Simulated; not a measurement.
# P3Ni6, a composed functional: a self-consistent calculation at fixed positions

Program: an electronic-structure code (development build), plane waves with its own PAW datasets. The cell matches entry 1522619 of the Crystallography Open Database, at 1.003 times its volume per atom.

## Input

Lengths are in Å, energies in eV and positions fractional. Keys for the starting density, mixing and convergence are left out.

```yaml
crystal:
  lattice:
    - [2.933802, 5.081494, 0.0]
    - [-2.933802, 5.081494, 0.0]
    - [0.0, 0.0, 3.375224]
  atoms:
    - { symbol: P, position: [0.3333, 0.3334, 0.0] }
    - { symbol: P, position: [0.6667, 0.6666, 0.0] }
    - { symbol: Ni, position: [0.4, 0.6, 0.5] }
    - { symbol: Ni, position: [0.6, 0.0, 0.5] }
    - { symbol: Ni, position: [0.0, 0.4, 0.5] }
    - { symbol: Ni, position: [0.74, 0.26, 0.0] }
    - { symbol: Ni, position: [0.26, 0.0, 0.0] }
    - { symbol: Ni, position: [0.0, 0.74, 0.0] }
    - { symbol: P, position: [0.0, 0.0, 0.5] }
kpoints:
  mp_grid: { grid: [4, 4, 5], shift: [0.0, 0.0, 0.0] }
magnetization:
  spin_polarized: false
scf:
  occupations: { method: fermi_dirac }
  lower_state_search: "off"
hamiltonian:
  pseudopotentials: { kind: paw }
  xc: { exchange: slater, correlation: pbe }
basis:
  ecutwfc: 420
```

## Result

- Free energy: -36597.1817 eV per cell, -4066.3535 eV per atom (its zero depends on the PAW datasets)
- Energy extrapolated to zero smearing: -36597.0985 eV per cell
- Valence electrons: 123
- k-points at the start of the run: 21
- Spin: not polarised

Electrons near each atom are the smooth valence density's integral over a sphere (radii in Å: P 1.39, Ni 1.38). The spheres may overlap, only waves up to 11 Å⁻¹ are summed, and the values aren't ionic charges.

| Atom | Electrons |
|---|---|
| P 1 | 5.11 |
| P 2 | 5.11 |
| Ni 3 | 17.92 |
| Ni 4 | 17.92 |
| Ni 5 | 17.92 |
| Ni 6 | 18.42 |
| Ni 7 | 18.42 |
| Ni 8 | 18.42 |
| P 9 | 5.29 |

Long-wave Fourier components of the smooth valence density, as its integral over the cell times exp(-iG·r), in electrons:

| h k l | d, Å | Re | Im |
|---|---|---|---|
| 0 1 0 | 5.082 | 4.12 | 0.00 |
| 1 0 0 | 5.082 | 4.13 | 0.00 |
| 1 1 0 | 5.082 | 4.13 | 0.00 |
| 0 0 1 | 3.375 | 2.15 | 0.00 |
| 1 2 0 | 2.934 | -27.8 | 0.06 |
| 1 -1 0 | 2.934 | -27.8 | 0.06 |
| 2 1 0 | 2.934 | -27.8 | -0.06 |
| 0 1 1 | 2.812 | 16.7 | 0.00 |
| 0 1 -1 | 2.812 | 16.7 | 0.00 |
| 1 0 1 | 2.812 | 16.7 | 0.00 |
| 1 0 -1 | 2.812 | 16.7 | 0.00 |
| 1 1 1 | 2.812 | 16.7 | 0.00 |
| 1 1 -1 | 2.812 | 16.7 | 0.00 |
| 0 2 0 | 2.541 | 7.83 | 0.00 |

This state isn't known to be the ground state.
